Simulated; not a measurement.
# Au4O3BeK12, a composed functional: a self-consistent calculation at fixed positions

Program: an electronic-structure code (development build), plane waves with its own PAW datasets. The cell is a crystal's, with a point defect. It was generated, and needn't be a real material.

## Input

Lengths are in Å, energies in eV and positions fractional. Keys for the starting density, mixing and convergence are left out.

```yaml
crystal:
  lattice:
    - [5.444768, 5.424911, -5.341565]
    - [-5.299008, 5.20324, 5.265654]
    - [5.250849, 0.034925, 5.182571]
  atoms:
    - { symbol: Au, position: [0.007393, 0.004143, 0.004102] }
    - { symbol: Au, position: [0.500961, 0.502515, 0.997738] }
    - { symbol: Au, position: [0.746755, 0.247051, 0.501724] }
    - { symbol: Au, position: [0.243736, 0.741189, 0.499408] }
    - { symbol: O, position: [0.244728, 0.240531, 0.499569] }
    - { symbol: O, position: [0.757448, 0.746463, 0.497145] }
    - { symbol: Be, position: [0.504156, 0.007769, 0.001556] }
    - { symbol: O, position: [0.002512, 0.493362, 0.00188] }
    - { symbol: K, position: [0.373699, 0.126311, 0.248197] }
    - { symbol: K, position: [0.879421, 0.627785, 0.256046] }
    - { symbol: K, position: [0.129329, 0.3811, 0.744342] }
    - { symbol: K, position: [0.622584, 0.876406, 0.751413] }
    - { symbol: K, position: [0.371243, 0.117006, 0.754733] }
    - { symbol: K, position: [0.870988, 0.624203, 0.750288] }
    - { symbol: K, position: [0.118402, 0.364396, 0.2533] }
    - { symbol: K, position: [0.625107, 0.878765, 0.241808] }
    - { symbol: K, position: [0.995207, 0.999164, 0.507651] }
    - { symbol: K, position: [0.496793, 0.497258, 0.507431] }
    - { symbol: K, position: [0.753243, 0.25212, 0.995487] }
    - { symbol: K, position: [0.258011, 0.753146, 0.995167] }
kpoints:
  mp_grid: { grid: [2, 2, 3], shift: [0.0, 0.0, 0.5] }
magnetization:
  spin_polarized: false
scf:
  occupations: { method: fermi_dirac }
  lower_state_search: "off"
hamiltonian:
  pseudopotentials: { kind: paw }
  xc:
    exchange: { pbe: { weight: 1.0, kappa: 0.635, mu: 0.2121 } }
    correlation: pbesol
basis:
  ecutwfc: 420
```

## Result

- Free energy: -72827.3582 eV per cell, -3641.3679 eV per atom (its zero depends on the PAW datasets)
- Energy extrapolated to zero smearing: -72827.2364 eV per cell
- Valence electrons: 204
- k-points at the start of the run: 8
- Spin: not polarised

Electrons near each atom are the smooth valence density's integral over a sphere (radii in Å: Au 1.40, O 0.95, Be 1.31, K 1.40). The spheres may overlap, only waves up to 11 Å⁻¹ are summed, and the values aren't ionic charges.

| Atom | Electrons |
|---|---|
| Au 1 | 17.73 |
| Au 2 | 17.73 |
| Au 3 | 17.73 |
| Au 4 | 17.73 |
| O 5 | 5.51 |
| O 6 | 5.51 |
| Be 7 | 1.65 |
| O 8 | 5.50 |
| K 9 | 7.91 |
| K 10 | 7.88 |
| K 11 | 7.87 |
| K 12 | 7.90 |
| K 13 | 7.90 |
| K 14 | 7.87 |
| K 15 | 7.87 |
| K 16 | 7.89 |
| K 17 | 7.88 |
| K 18 | 7.85 |
| K 19 | 7.91 |
| K 20 | 7.89 |

Long-wave Fourier components of the smooth valence density, as its integral over the cell times exp(-iG·r), in electrons:

| h k l | d, Å | Re | Im |
|---|---|---|---|
| 1 0 0 | 8.810 | 5.06 | -0.87 |
| 0 1 0 | 8.570 | -4.02 | -0.66 |
| 1 -1 0 | 7.546 | 4.07 | 0.30 |
| 0 0 1 | 7.377 | -4.25 | 0.92 |
| 1 0 1 | 5.698 | 2.44 | -1.96 |
| 1 0 -1 | 5.615 | 2.31 | 0.77 |
| 0 1 1 | 5.591 | -3.50 | -1.23 |
| 0 1 -1 | 5.591 | -2.49 | 0.84 |
| 1 1 0 | 5.312 | 17.3 | -0.62 |
| 1 -1 1 | 5.309 | 17.3 | 0.08 |
| 1 -1 -1 | 5.242 | 17.3 | 0.96 |
| 2 -1 0 | 4.599 | -3.12 | -0.87 |
| 1 -2 0 | 4.496 | 4.37 | -0.53 |
| 2 0 0 | 4.405 | -4.32 | -1.90 |

This state isn't known to be the ground state.
